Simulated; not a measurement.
# Si, PBE: a self-consistent calculation at fixed positions

Program: an electronic-structure code (development build), plane waves with its own PAW datasets. The system is an isolated atom, molecule or cluster in a periodic box.

## Input

Lengths are in Å, energies in eV and positions fractional. Keys for the starting density, mixing and convergence are left out.

```yaml
crystal:
  lattice:
    - [7.166575, 0.0, 0.0]
    - [0.0, 6.985838, 0.0]
    - [0.0, 0.0, 7.704124]
  atoms:
    - { symbol: Si, position: [0.279956, 0.589489, 0.115332] }
kpoints:
  mp_grid: { grid: [1, 1, 1], shift: [0.0, 0.0, 0.0] }
magnetization:
  spin_polarized: false
scf:
  occupations: { method: fermi_dirac }
  lower_state_search: "off"
hamiltonian:
  pseudopotentials: { kind: paw }
  xc: pbe
basis:
  ecutwfc: 420
```

## Result

- Free energy: -630.7163 eV per cell, -630.7163 eV per atom (its zero depends on the PAW datasets)
- Energy extrapolated to zero smearing: -630.5255 eV per cell
- Valence electrons: 4
- k-points at the start of the run: 1
- Spin: not polarised

Electrons near each atom are the smooth valence density's integral over a sphere (radii in Å: Si 1.40). The spheres may overlap, only waves up to 11 Å⁻¹ are summed, and the values aren't ionic charges.

| Atom | Electrons |
|---|---|
| Si 1 | 2.55 |

Long-wave Fourier components of the smooth valence density, as its integral over the cell times exp(-iG·r), in electrons:

| h k l | d, Å | Re | Im |
|---|---|---|---|
| 0 0 1 | 7.704 | 2.39 | -2.11 |
| 1 0 0 | 7.167 | -0.58 | -3.04 |
| 0 1 0 | 6.986 | -2.59 | 1.63 |
| 1 0 1 | 5.247 | -1.97 | -1.52 |
| 1 0 -1 | 5.247 | 1.27 | -2.14 |
| 0 1 1 | 5.175 | -0.69 | 2.37 |
| 0 1 -1 | 5.175 | -2.43 | -0.40 |
| 1 1 0 | 5.002 | 1.63 | 1.75 |
| 1 -1 0 | 5.002 | -0.88 | 2.23 |
| 1 1 1 | 4.196 | 1.93 | 0.18 |
| 1 1 -1 | 4.196 | 0.05 | 1.93 |
| 1 -1 1 | 4.196 | 0.66 | 1.82 |
| 1 -1 -1 | 4.196 | -1.72 | 0.88 |
| 0 0 2 | 3.852 | 0.20 | -1.65 |

This state isn't known to be the ground state.
